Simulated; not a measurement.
# N8Zn4Ge4, r2SCAN: a self-consistent calculation at fixed positions

Program: an electronic-structure code (development build), plane waves with its own PAW datasets. The cell is a slab in vacuum. It was generated, and needn't be a real material.

## Input

Lengths are in Å, energies in eV and positions fractional. Keys for the starting density, mixing and convergence are left out.

```yaml
crystal:
  lattice:
    - [5.266457, 0.0, 0.0]
    - [-0.042985, -5.015971, 0.0]
    - [0.0, 0.0, 17.2883]
  atoms:
    - { symbol: "N", position: [0.066766, 0.373939, 0.132935] }
    - { symbol: "N", position: [0.933945, 0.875842, 0.057636] }
    - { symbol: "N", position: [0.441505, 0.871394, 0.314883] }
    - { symbol: "N", position: [0.606591, 0.401086, 0.217559] }
    - { symbol: Zn, position: [0.074139, 0.002346, 0.319783] }
    - { symbol: Zn, position: [0.900515, 0.503188, 0.228757] }
    - { symbol: Zn, position: [0.41658, 0.510591, 0.131974] }
    - { symbol: Zn, position: [0.596737, 0.997234, 0.055192] }
    - { symbol: Ge, position: [0.104411, 0.995934, 0.145046] }
    - { symbol: Ge, position: [0.909389, 0.487006, 0.053643] }
    - { symbol: Ge, position: [0.431563, 0.526494, 0.316748] }
    - { symbol: Ge, position: [0.565951, 0.003505, 0.214845] }
    - { symbol: "N", position: [0.105522, 0.366916, 0.322754] }
    - { symbol: "N", position: [0.89174, 0.860215, 0.222718] }
    - { symbol: "N", position: [0.361176, 0.898447, 0.150616] }
    - { symbol: "N", position: [0.594512, 0.351723, 0.030006] }
kpoints:
  mp_grid: { grid: [4, 4, 1], shift: [0.5, 0.0, 0.0] }
magnetization:
  spin_polarized: false
scf:
  occupations: { method: fermi_dirac }
  lower_state_search: "off"
hamiltonian:
  pseudopotentials: { kind: paw }
  xc: r2scan
basis:
  ecutwfc: 500
```

## Result

- Free energy: -33582.9306 eV per cell, -2098.9332 eV per atom (its zero depends on the PAW datasets)
- Energy extrapolated to zero smearing: -33582.9287 eV per cell
- Valence electrons: 144
- k-points at the start of the run: 8
- Spin: not polarised

Electrons near each atom are the smooth valence density's integral over a sphere (radii in Å: N 1.02, Zn 1.40, Ge 1.40). The spheres may overlap, only waves up to 11 Å⁻¹ are summed, and the values aren't ionic charges.

| Atom | Electrons |
|---|---|
| N 1 | 5.23 |
| N 2 | 4.98 |
| N 3 | 5.01 |
| N 4 | 5.21 |
| Zn 5 | 11.75 |
| Zn 6 | 13.11 |
| Zn 7 | 12.11 |
| Zn 8 | 11.97 |
| Ge 9 | 15.54 |
| Ge 10 | 14.01 |
| Ge 11 | 13.71 |
| Ge 12 | 14.52 |
| N 13 | 4.85 |
| N 14 | 5.19 |
| N 15 | 5.92 |
| N 16 | 4.89 |

Long-wave Fourier components of the smooth valence density, as its integral over the cell times exp(-iG·r), in electrons:

| h k l | d, Å | Re | Im |
|---|---|---|---|
| 0 0 1 | 17.288 | 47.9 | -106 |
| 0 0 2 | 8.644 | -33.2 | -40.0 |
| 0 0 3 | 5.763 | 4.43 | -5.30 |
| 1 0 0 | 5.266 | -1.12 | 1.44 |
| 1 0 1 | 5.038 | -3.36 | 15.0 |
| 1 0 -1 | 5.038 | 6.56 | 11.7 |
| 0 1 0 | 5.016 | 0.38 | 1.62 |
| 0 1 1 | 4.817 | 3.71 | -3.64 |
| 0 1 -1 | 4.817 | -2.48 | 0.13 |
| 1 0 2 | 4.497 | 12.0 | 7.95 |
| 1 0 -2 | 4.497 | -5.36 | 12.3 |
| 0 1 2 | 4.338 | -3.51 | -8.64 |
| 0 1 -2 | 4.338 | -2.95 | -0.03 |
| 0 0 4 | 4.322 | -1.73 | -27.0 |

This state isn't known to be the ground state.
